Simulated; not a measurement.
# TbO2Rb2, PBE: a self-consistent calculation at fixed positions

Program: an electronic-structure code (development build), plane waves with its own PAW datasets. The cell is a known structure type with other elements put in, then strained and with its atoms displaced. It was generated, and needn't be a real material.

## Input

Lengths are in Å, energies in eV and positions fractional. Keys for the starting density, mixing and convergence are left out.

```yaml
crystal:
  lattice:
    - [5.379495, 0.04827, -0.088881]
    - [-2.647944, 4.774742, -0.064639]
    - [-2.786347, 1.418851, 6.812241]
  atoms:
    - { symbol: Tb, position: [0.01791, 0.983447, 0.99597] }
    - { symbol: O, position: [0.179004, 0.921071, 0.35756] }
    - { symbol: O, position: [0.904299, 0.104005, 0.634193] }
    - { symbol: Rb, position: [0.272634, 0.694686, 0.847202] }
    - { symbol: Rb, position: [0.705941, 0.303906, 0.097072] }
kpoints:
  mp_grid: { grid: [4, 4, 3], shift: [0.0, 0.5, 0.5] }
magnetization:
  spin_polarized: false
scf:
  occupations: { method: fermi_dirac }
  lower_state_search: "off"
hamiltonian:
  pseudopotentials: { kind: paw }
  xc: pbe
basis:
  ecutwfc: 420
```

## Result

- Free energy: -17602.5507 eV per cell, -3520.5101 eV per atom (its zero depends on the PAW datasets)
- Energy extrapolated to zero smearing: -17602.0910 eV per cell
- Valence electrons: 49
- k-points at the start of the run: 24
- Spin: not polarised

Electrons near each atom are the smooth valence density's integral over a sphere (radii in Å: Tb 1.40, O 0.95, Rb 1.40). The spheres may overlap, only waves up to 11 Å⁻¹ are summed, and the values aren't ionic charges.

| Atom | Electrons |
|---|---|
| Tb 1 | 16.96 |
| O 2 | 5.33 |
| O 3 | 5.33 |
| Rb 4 | 7.48 |
| Rb 5 | 7.49 |

Long-wave Fourier components of the smooth valence density, as its integral over the cell times exp(-iG·r), in electrons:

| h k l | d, Å | Re | Im |
|---|---|---|---|
| 0 0 1 | 6.796 | 19.1 | 2.02 |
| 0 1 0 | 4.715 | 20.2 | 0.80 |
| 1 0 0 | 4.551 | 19.2 | -3.74 |
| 1 -1 -1 | 4.546 | 18.9 | -4.77 |
| 1 0 -1 | 4.371 | 6.38 | -1.50 |
| 0 1 1 | 4.265 | 2.74 | 0.09 |
| 1 -1 0 | 4.227 | 5.77 | -3.95 |
| 0 1 -1 | 3.574 | 7.80 | 1.31 |
| 1 -1 -2 | 3.448 | 7.73 | -2.56 |
| 0 0 2 | 3.398 | 11.1 | 0.62 |
| 1 0 1 | 3.380 | 8.25 | 2.38 |
| 1 0 -2 | 3.167 | -4.00 | 2.92 |
| 1 -1 1 | 3.059 | -4.02 | -3.03 |
| 0 1 2 | 3.039 | -2.06 | -0.77 |

This state isn't known to be the ground state.
